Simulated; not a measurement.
# ThPd, r2SCAN with spin-orbit coupling: a self-consistent calculation at fixed positions

Program: an electronic-structure code (development build), plane waves with its own PAW datasets. The cell is a known structure type with other elements put in, at an estimated volume. It was generated, and needn't be a real material.

## Input

Lengths are in Å, energies in eV and positions fractional. Keys for the starting density, mixing and convergence are left out.

```yaml
crystal:
  lattice:
    - [3.630264, 0.0, 0.0]
    - [0.0, 3.630264, 0.0]
    - [0.0, 0.0, 3.630264]
  atoms:
    - { symbol: Th, position: [0.0, 0.0, 0.0] }
    - { symbol: Pd, position: [0.5, 0.5, 0.5], spin: 1, spin_axis: [0.0, 0.0, 1.0] }
kpoints:
  mp_grid: { grid: [5, 5, 5], shift: [0.0, 0.0, 0.0] }
magnetization:
  noncollinear: true
  spin_orbit: true
scf:
  occupations: { method: fermi_dirac }
hamiltonian:
  pseudopotentials: { kind: paw_fr }
  xc: r2scan
basis:
  ecutwfc: 500
```

## Result

- Free energy: -20193.0997 eV per cell, -10096.5498 eV per atom (its zero depends on the PAW datasets)
- Energy extrapolated to zero smearing: -20193.0620 eV per cell
- Valence electrons: 30
- k-points at the start of the run: 18
- Spin: spinor wavefunctions
- Total spin moment of the cell: about (0.0, 0.0, 0.0) μB

Electrons near each atom are the smooth valence density's integral over a sphere (radii in Å: Th 1.40, Pd 1.40). The spheres may overlap, only waves up to 11 Å⁻¹ are summed, and the values aren't ionic charges. The spin moments are the program's own, under a smooth weight round each atom that overlaps its neighbours', so an atom can show some of a neighbour's spin and they needn't add up to the total.

| Atom | Electrons | Spin moment (x, y, z), μB |
|---|---|---|
| Th 1 | 8.48 | 0.00, 0.00, 0.01 |
| Pd 2 | 17.40 | 0.00, 0.00, 0.00 |

Long-wave Fourier components of the smooth valence density, as the integral over the cell of the density times exp(-iG·r), in electrons:

| h k l | d, Å | Re | Im |
|---|---|---|---|
| 0 0 1 | 3.630 | -8.07 | 0.00 |
| 0 1 0 | 3.630 | -8.07 | 0.00 |
| 1 0 0 | 3.630 | -8.07 | 0.00 |
| 0 1 1 | 2.567 | 12.7 | 0.00 |
| 0 1 -1 | 2.567 | 12.7 | 0.00 |
| 1 0 1 | 2.567 | 12.7 | 0.00 |
| 1 0 -1 | 2.567 | 12.7 | 0.00 |
| 1 1 0 | 2.567 | 12.7 | 0.00 |
| 1 -1 0 | 2.567 | 12.7 | 0.00 |
| 1 1 1 | 2.096 | -6.43 | 0.00 |
| 1 1 -1 | 2.096 | -6.43 | 0.00 |
| 1 -1 1 | 2.096 | -6.43 | 0.00 |
| 1 -1 -1 | 2.096 | -6.43 | 0.00 |
| 0 0 2 | 1.815 | 6.80 | 0.00 |

This state isn't known to be the ground state.
